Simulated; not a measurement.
# Ba2CaMoO6, PBE0: a self-consistent calculation at fixed positions

Program: an electronic-structure code (development build), plane waves with its own PAW datasets. The cell is strained, with displaced atoms. It was generated, and needn't be a real material.

## Input

Lengths are in Å, energies in eV and positions fractional. Keys for the starting density, mixing and convergence are left out.

```yaml
crystal:
  lattice:
    - [0.07468, 4.01214, 3.876964]
    - [4.525175, -0.15653, 4.108173]
    - [4.402217, 4.120392, -0.033572]
  atoms:
    - { symbol: Ba, position: [0.252627, 0.257948, 0.231789] }
    - { symbol: Ba, position: [0.74994, 0.701226, 0.764236] }
    - { symbol: Ca, position: [0.000506, 0.944451, 0.015444] }
    - { symbol: Mo, position: [0.48525, 0.487281, 0.515661] }
    - { symbol: O, position: [0.730008, 0.27335, 0.309432] }
    - { symbol: O, position: [0.268997, 0.692083, 0.297216] }
    - { symbol: O, position: [0.218956, 0.747652, 0.754208] }
    - { symbol: O, position: [0.752911, 0.235845, 0.756944] }
    - { symbol: O, position: [0.275335, 0.28164, 0.701109] }
    - { symbol: O, position: [0.737727, 0.720152, 0.25447] }
kpoints:
  mp_grid: { grid: [2, 2, 2], shift: [0, 0, 0] }
magnetization:
  spin_polarized: false
scf:
  occupations: { method: cold, width: 0.2745 }
hamiltonian:
  pseudopotentials: { kind: paw }
  xc: pbe0
basis:
  ecutwfc: 420
```

## Result

The hybrid ran on the mesh above. Its free energy and density were then corrected to a 4×4×4 mesh, by adding the change that a PBE run showed between the two meshes.

- Free energy: -22094.9873 eV per cell, -2209.4987 eV per atom (its zero depends on the PAW datasets)
- Valence electrons: 80
- k-points at the start of the run: 8
- Spin: not polarised

Electrons near each atom are the smooth valence density's integral over a sphere (radii in Å: Ba 1.40, Ca 1.40, Mo 1.40, O 0.95). The spheres may overlap, only waves up to 11 Å⁻¹ are summed, and the values aren't ionic charges.

| Atom | Electrons |
|---|---|
| Ba 1 | 7.35 |
| Ba 2 | 7.36 |
| Ca 3 | 9.22 |
| Mo 4 | 14.22 |
| O 5 | 5.76 |
| O 6 | 5.83 |
| O 7 | 5.71 |
| O 8 | 5.70 |
| O 9 | 5.92 |
| O 10 | 5.81 |

Long-wave Fourier components of the smooth valence density, as its integral over the cell times exp(-iG·r), in electrons:

| h k l | d, Å | Re | Im |
|---|---|---|---|
| 0 1 0 | 5.031 | -10.1 | 1.32 |
| 0 0 1 | 4.844 | -6.56 | 0.70 |
| 1 1 1 | 4.773 | -7.09 | 1.72 |
| 1 0 0 | 4.661 | -4.21 | -0.66 |
| 0 1 1 | 4.422 | 17.1 | 4.87 |
| 1 0 1 | 4.138 | 16.6 | 2.33 |
| 1 1 0 | 4.000 | 16.5 | 5.84 |
| 1 2 1 | 3.038 | 10.6 | 8.83 |
| 1 -1 0 | 3.035 | 11.2 | -2.61 |
| 1 1 2 | 3.008 | 12.0 | 7.96 |
| 0 1 -1 | 2.973 | 11.2 | 3.52 |
| 1 0 -1 | 2.900 | 11.1 | 1.06 |
| 2 1 1 | 2.787 | 9.09 | 3.91 |
| 0 2 1 | 2.686 | -1.37 | 1.39 |

This state isn't known to be the ground state.
